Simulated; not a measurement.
# P2H8Rb4, a composed functional: a self-consistent calculation at fixed positions

Program: an electronic-structure code (development build), plane waves with its own PAW datasets. The cell is a known structure type with other elements put in, at an estimated volume. It was generated, and needn't be a real material.

## Input

Lengths are in Å, energies in eV and positions fractional. Keys for the starting density, mixing and convergence are left out.

```yaml
crystal:
  lattice:
    - [5.744639, 0.0, 0.0]
    - [0.0, 5.744639, 0.0]
    - [0.0, 0.0, 8.320567]
  atoms:
    - { symbol: P, position: [0.0, 0.0, 0.0] }
    - { symbol: P, position: [0.5, 0.5, 0.5] }
    - { symbol: H, position: [0.201, 0.201, 0.0] }
    - { symbol: H, position: [0.299, 0.701, 0.5] }
    - { symbol: H, position: [0.799, 0.799, 0.0] }
    - { symbol: H, position: [0.701, 0.299, 0.5] }
    - { symbol: H, position: [0.0, 0.0, 0.195] }
    - { symbol: H, position: [0.5, 0.5, 0.695] }
    - { symbol: H, position: [0.5, 0.5, 0.305] }
    - { symbol: H, position: [0.0, 0.0, 0.805] }
    - { symbol: Rb, position: [0.0, 0.5, 0.25] }
    - { symbol: Rb, position: [0.0, 0.5, 0.75] }
    - { symbol: Rb, position: [0.5, 0.0, 0.25] }
    - { symbol: Rb, position: [0.5, 0.0, 0.75] }
kpoints:
  mp_grid: { grid: [3, 3, 2], shift: [0.0, 0.0, 0.0] }
magnetization:
  spin_polarized: false
scf:
  occupations: { method: gaussian, width: 0.1123 }
  lower_state_search: "off"
hamiltonian:
  pseudopotentials: { kind: paw }
  xc: { exchange: rpbe, correlation: lyp }
basis:
  ecutwfc: 420
```

## Result

- Free energy: -14741.3757 eV per cell, -1052.9554 eV per atom (its zero depends on the PAW datasets)
- Energy extrapolated to zero smearing: -14741.3400 eV per cell
- Valence electrons: 54
- k-points at the start of the run: 6
- Spin: not polarised

Electrons near each atom are the smooth valence density's integral over a sphere (radii in Å: P 1.39, H 0.66, Rb 1.40). The spheres may overlap, only waves up to 11 Å⁻¹ are summed, and the values aren't ionic charges.

| Atom | Electrons |
|---|---|
| P 1 | 4.85 |
| P 2 | 4.85 |
| H 3 | 0.68 |
| H 4 | 0.68 |
| H 5 | 0.68 |
| H 6 | 0.68 |
| H 7 | 0.69 |
| H 8 | 0.69 |
| H 9 | 0.69 |
| H 10 | 0.69 |
| Rb 11 | 7.47 |
| Rb 12 | 7.47 |
| Rb 13 | 7.47 |
| Rb 14 | 7.47 |

Long-wave Fourier components of the smooth valence density, as its integral over the cell times exp(-iG·r), in electrons:

| h k l | d, Å | Re | Im |
|---|---|---|---|
| 0 1 1 | 4.727 | 9.05 | 0.00 |
| 0 1 -1 | 4.727 | 9.05 | 0.00 |
| 1 0 1 | 4.727 | 9.05 | 0.00 |
| 1 0 -1 | 4.727 | 9.05 | 0.00 |
| 0 0 2 | 4.160 | -16.0 | 0.00 |
| 1 1 0 | 4.062 | -13.0 | 0.00 |
| 1 -1 0 | 4.062 | -13.0 | 0.00 |
| 1 1 1 | 3.650 | -2.83 | 0.00 |
| 1 1 -1 | 3.650 | -2.83 | 0.00 |
| 1 -1 1 | 3.650 | 2.83 | 0.00 |
| 1 -1 -1 | 3.650 | 2.83 | 0.00 |
| 1 1 2 | 2.906 | 17.3 | 0.00 |
| 1 1 -2 | 2.906 | 17.3 | 0.00 |
| 1 -1 2 | 2.906 | 17.3 | 0.00 |

This state isn't known to be the ground state.
